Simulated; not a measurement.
# Mg2O4Sr2Bi2, PBE: a self-consistent calculation at fixed positions

Program: an electronic-structure code (development build), plane waves with its own PAW datasets. The cell is a known structure type with other elements put in, at an estimated volume. It was generated, and needn't be a real material.

## Input

Lengths are in Å, energies in eV and positions fractional. Keys for the starting density, mixing and convergence are left out.

```yaml
crystal:
  lattice:
    - [5.399728, 0.0, 0.0]
    - [2.699864, -6.222611, 0.0]
    - [0.0, 0.0, -5.274672]
  atoms:
    - { symbol: Mg, position: [0.7445, 0.511, 0.75] }
    - { symbol: Mg, position: [0.2555, 0.489, 0.25] }
    - { symbol: O, position: [0.247, 0.0, 0.0] }
    - { symbol: O, position: [0.753, 0.0, 0.5] }
    - { symbol: O, position: [0.753, 0.0, 0.0] }
    - { symbol: O, position: [0.247, 0.0, 0.5] }
    - { symbol: Sr, position: [0.405, 0.19, 0.75] }
    - { symbol: Sr, position: [0.595, 0.81, 0.25] }
    - { symbol: Bi, position: [0.0739, 0.8522, 0.75] }
    - { symbol: Bi, position: [0.9261, 0.1478, 0.25] }
kpoints:
  mp_grid: { grid: [4, 3, 4], shift: [0.0, 0.0, 0.5] }
magnetization:
  spin_polarized: false
scf:
  occupations: { method: fermi_dirac }
  lower_state_search: "off"
hamiltonian:
  pseudopotentials: { kind: paw }
  xc: pbe
basis:
  ecutwfc: 420
```

## Result

- Free energy: -37996.1333 eV per cell, -3799.6133 eV per atom (its zero depends on the PAW datasets)
- Energy extrapolated to zero smearing: -37996.0778 eV per cell
- Valence electrons: 94
- k-points at the start of the run: 14
- Spin: not polarised

Electrons near each atom are the smooth valence density's integral over a sphere (radii in Å: Mg 1.40, O 0.95, Sr 1.40, Bi 1.40). The spheres may overlap, only waves up to 11 Å⁻¹ are summed, and the values aren't ionic charges.

| Atom | Electrons |
|---|---|
| Mg 1 | 8.89 |
| Mg 2 | 8.89 |
| O 3 | 5.84 |
| O 4 | 5.84 |
| O 5 | 5.84 |
| O 6 | 5.84 |
| Sr 7 | 8.48 |
| Sr 8 | 8.48 |
| Bi 9 | 13.20 |
| Bi 10 | 13.20 |

Long-wave Fourier components of the smooth valence density, as its integral over the cell times exp(-iG·r), in electrons:

| h k l | d, Å | Re | Im |
|---|---|---|---|
| 0 1 0 | 6.223 | 25.5 | 0.00 |
| 1 0 0 | 4.954 | 8.20 | 0.00 |
| 1 1 0 | 4.954 | 8.20 | 0.00 |
| 0 1 1 | 4.024 | -5.70 | 0.00 |
| 0 1 -1 | 4.024 | 5.70 | 0.00 |
| 1 0 1 | 3.611 | -0.34 | 0.00 |
| 1 0 -1 | 3.611 | 0.34 | 0.00 |
| 1 1 1 | 3.611 | 0.34 | 0.00 |
| 1 1 -1 | 3.611 | -0.34 | 0.00 |
| 1 2 0 | 3.290 | 6.87 | 0.00 |
| 1 -1 0 | 3.290 | 6.88 | 0.00 |
| 0 2 0 | 3.111 | 21.2 | 0.00 |
| 1 2 1 | 2.791 | -36.5 | 0.00 |
| 1 2 -1 | 2.791 | 36.5 | 0.00 |

This state isn't known to be the ground state.
